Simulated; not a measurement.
# Ni, PBE: a self-consistent calculation at fixed positions

Program: an electronic-structure code (development build), plane waves with its own PAW datasets. The system is an isolated atom, molecule or cluster in a periodic box.

## Input

Lengths are in Å, energies in eV and positions fractional. Keys for the starting density, mixing and convergence are left out.

```yaml
crystal:
  lattice:
    - [9.008691, 0.0, 0.0]
    - [0.0, 6.34985, 0.0]
    - [0.0, 0.0, 8.601245]
  atoms:
    - { symbol: Ni, position: [0.114955, 0.087745, 0.103183] }
kpoints:
  mp_grid: { grid: [1, 1, 1], shift: [0.0, 0.0, 0.0] }
magnetization:
  spin_polarized: false
scf:
  occupations: { method: fermi_dirac }
  lower_state_search: "off"
hamiltonian:
  pseudopotentials: { kind: paw }
  xc: pbe
basis:
  ecutwfc: 420
```

## Result

- Free energy: -5834.7589 eV per cell, -5834.7589 eV per atom (its zero depends on the PAW datasets)
- Energy extrapolated to zero smearing: -5834.5234 eV per cell
- Valence electrons: 18
- k-points at the start of the run: 1
- Spin: not polarised

Electrons near each atom are the smooth valence density's integral over a sphere (radii in Å: Ni 1.38). The spheres may overlap, only waves up to 11 Å⁻¹ are summed, and the values aren't ionic charges.

| Atom | Electrons |
|---|---|
| Ni 1 | 16.80 |

Long-wave Fourier components of the smooth valence density, as its integral over the cell times exp(-iG·r), in electrons:

| h k l | d, Å | Re | Im |
|---|---|---|---|
| 1 0 0 | 9.009 | 13.0 | -11.4 |
| 0 0 1 | 8.601 | 13.7 | -10.4 |
| 0 1 0 | 6.350 | 14.2 | -8.72 |
| 1 0 1 | 6.221 | 3.31 | -16.3 |
| 1 0 -1 | 6.221 | 16.6 | -1.23 |
| 1 1 0 | 5.190 | 4.71 | -15.4 |
| 1 -1 0 | 5.190 | 15.9 | -2.74 |
| 0 1 1 | 5.109 | 5.82 | -15.0 |
| 0 1 -1 | 5.109 | 16.0 | 1.55 |
| 2 0 0 | 4.504 | 1.97 | -15.5 |
| 1 1 1 | 4.444 | -5.35 | -14.6 |
| 1 1 -1 | 4.444 | 12.6 | -9.11 |
| 1 -1 1 | 4.444 | 10.6 | -11.4 |
| 1 -1 -1 | 4.444 | 13.8 | 7.14 |

This state isn't known to be the ground state.
